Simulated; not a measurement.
# CrAgF3, PBE with spin-orbit coupling: a self-consistent calculation at fixed positions

Program: an electronic-structure code (development build), plane waves with its own PAW datasets. The cell is a known structure type with other elements put in, at an estimated volume. It was generated, and needn't be a real material.

## Input

Lengths are in Å, energies in eV and positions fractional. Keys for the starting density, mixing and convergence are left out.

```yaml
crystal:
  lattice:
    - [3.799419, 0.0, 0.0]
    - [0.0, 3.799419, 0.0]
    - [0.0, 0.0, 3.799419]
  atoms:
    - { symbol: Cr, position: [0.5, 0.5, 0.5], spin: 3, spin_axis: [0.76824, -0.29003, 0.5707] }
    - { symbol: Ag, position: [0.0, 0.0, 0.0] }
    - { symbol: F, position: [0.5, 0.5, 0.0] }
    - { symbol: F, position: [0.0, 0.5, 0.5] }
    - { symbol: F, position: [0.5, 0.0, 0.5] }
kpoints:
  mp_grid: { grid: [5, 5, 5], shift: [0.5, 0.5, 0.5] }
magnetization:
  noncollinear: true
  spin_orbit: true
scf:
  occupations: { method: fermi_dirac, width: 0.0167 }
hamiltonian:
  pseudopotentials: { kind: paw_fr }
  xc: pbe
basis:
  ecutwfc: 420
```

## Result

- Free energy: -13395.0280 eV per cell, -2679.0056 eV per atom (its zero depends on the PAW datasets)
- Energy extrapolated to zero smearing: -13395.0259 eV per cell
- Valence electrons: 54
- k-points at the start of the run: 63
- Spin: spinor wavefunctions
- Total spin moment of the cell: about (2.8, -1.1, 2.1) μB

Electrons near each atom are the smooth valence density's integral over a sphere (radii in Å: Cr 1.40, Ag 1.40, F 0.96). The spheres may overlap, only waves up to 11 Å⁻¹ are summed, and the values aren't ionic charges. The spin moments are the program's own, under a smooth weight round each atom that overlaps its neighbours', so an atom can show some of a neighbour's spin and they needn't add up to the total.

| Atom | Electrons | Spin moment (x, y, z), μB |
|---|---|---|
| Cr 1 | 14.55 | 2.33, -0.88, 1.73 |
| Ag 2 | 17.89 | 0.02, -0.01, 0.01 |
| F 3 | 6.79 | 0.34, -0.13, 0.26 |
| F 4 | 6.79 | 0.34, -0.13, 0.26 |
| F 5 | 6.79 | 0.34, -0.13, 0.26 |

Long-wave Fourier components of the smooth valence density, as its integral over the cell times exp(-iG·r), in electrons:

| h k l | d, Å | Re | Im |
|---|---|---|---|
| 0 0 1 | 3.799 | -1.99 | 0.00 |
| 0 1 0 | 3.799 | -1.99 | 0.00 |
| 1 0 0 | 3.799 | -1.99 | 0.00 |
| 0 1 1 | 2.687 | 15.2 | 0.00 |
| 0 1 -1 | 2.687 | 15.2 | 0.00 |
| 1 0 1 | 2.687 | 15.2 | 0.00 |
| 1 0 -1 | 2.687 | 15.2 | 0.00 |
| 1 1 0 | 2.687 | 15.2 | 0.00 |
| 1 -1 0 | 2.687 | 15.2 | 0.00 |
| 1 1 1 | 2.194 | 15.3 | 0.00 |
| 1 1 -1 | 2.194 | 15.3 | 0.00 |
| 1 -1 1 | 2.194 | 15.3 | 0.00 |
| 1 -1 -1 | 2.194 | 15.3 | 0.00 |
| 0 0 2 | 1.900 | 25.5 | 0.00 |

This state isn't known to be the ground state.
